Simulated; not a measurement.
# Sn2Lu2Au2, r2SCAN: a self-consistent calculation at fixed positions

Program: an electronic-structure code (development build), plane waves with its own PAW datasets. The cell is a known structure type with other elements put in, at an estimated volume. It was generated, and needn't be a real material.

## Input

Lengths are in Å, energies in eV and positions fractional. Keys for the starting density, mixing and convergence are left out.

```yaml
crystal:
  lattice:
    - [4.505974, 0.0, 0.0]
    - [-2.252987, 3.902292, 0.0]
    - [0.0, 0.0, 7.322581]
  atoms:
    - { symbol: Sn, position: [0.3333, 0.6667, 0.2886] }
    - { symbol: Sn, position: [0.6666, 0.3333, 0.7886] }
    - { symbol: Lu, position: [0.0, 0.0, 0.9941] }
    - { symbol: Lu, position: [0.0, 0.0, 0.4941] }
    - { symbol: Au, position: [0.3333, 0.6667, 0.7] }
    - { symbol: Au, position: [0.6666, 0.3333, 0.2] }
kpoints:
  mp_grid: { grid: [5, 5, 3], shift: [0.0, 0.0, 0.0] }
magnetization:
  spin_polarized: false
scf:
  occupations: { method: methfessel_paxton, width: 0.1368 }
  lower_state_search: "off"
hamiltonian:
  pseudopotentials: { kind: paw }
  xc: r2scan
basis:
  ecutwfc: 500
```

## Result

- Free energy: -67896.1974 eV per cell, -11316.0329 eV per atom (its zero depends on the PAW datasets)
- Energy extrapolated to zero smearing: -67896.1968 eV per cell
- Valence electrons: 116
- k-points at the start of the run: 24
- Spin: not polarised

Electrons near each atom are the smooth valence density's integral over a sphere (radii in Å: Sn 1.40, Lu 1.40, Au 1.40). The spheres may overlap, only waves up to 11 Å⁻¹ are summed, and the values aren't ionic charges.

| Atom | Electrons |
|---|---|
| Sn 1 | 12.54 |
| Sn 2 | 12.54 |
| Lu 3 | 22.84 |
| Lu 4 | 22.84 |
| Au 5 | 18.08 |
| Au 6 | 18.08 |

Long-wave Fourier components of the smooth valence density, as the integral over the cell of the density times exp(-iG·r), in electrons:

| h k l | d, Å | Re | Im |
|---|---|---|---|
| 0 1 0 | 3.902 | 15.0 | 0.00 |
| 1 0 0 | 3.902 | 14.9 | -0.01 |
| 1 -1 0 | 3.902 | 14.9 | -0.01 |
| 0 0 2 | 3.661 | -1.01 | -4.29 |
| 0 1 1 | 3.444 | -6.22 | -10.9 |
| 0 1 -1 | 3.444 | 6.22 | -10.9 |
| 1 0 1 | 3.444 | 6.22 | 10.9 |
| 1 0 -1 | 3.444 | -6.22 | 10.9 |
| 1 -1 1 | 3.444 | -6.22 | -10.9 |
| 1 -1 -1 | 3.444 | 6.22 | -10.9 |
| 0 1 2 | 2.670 | 46.7 | 5.04 |
| 0 1 -2 | 2.670 | 46.7 | -5.04 |
| 1 0 2 | 2.670 | 46.7 | 5.04 |
| 1 0 -2 | 2.670 | 46.7 | -5.03 |

This state isn't known to be the ground state.
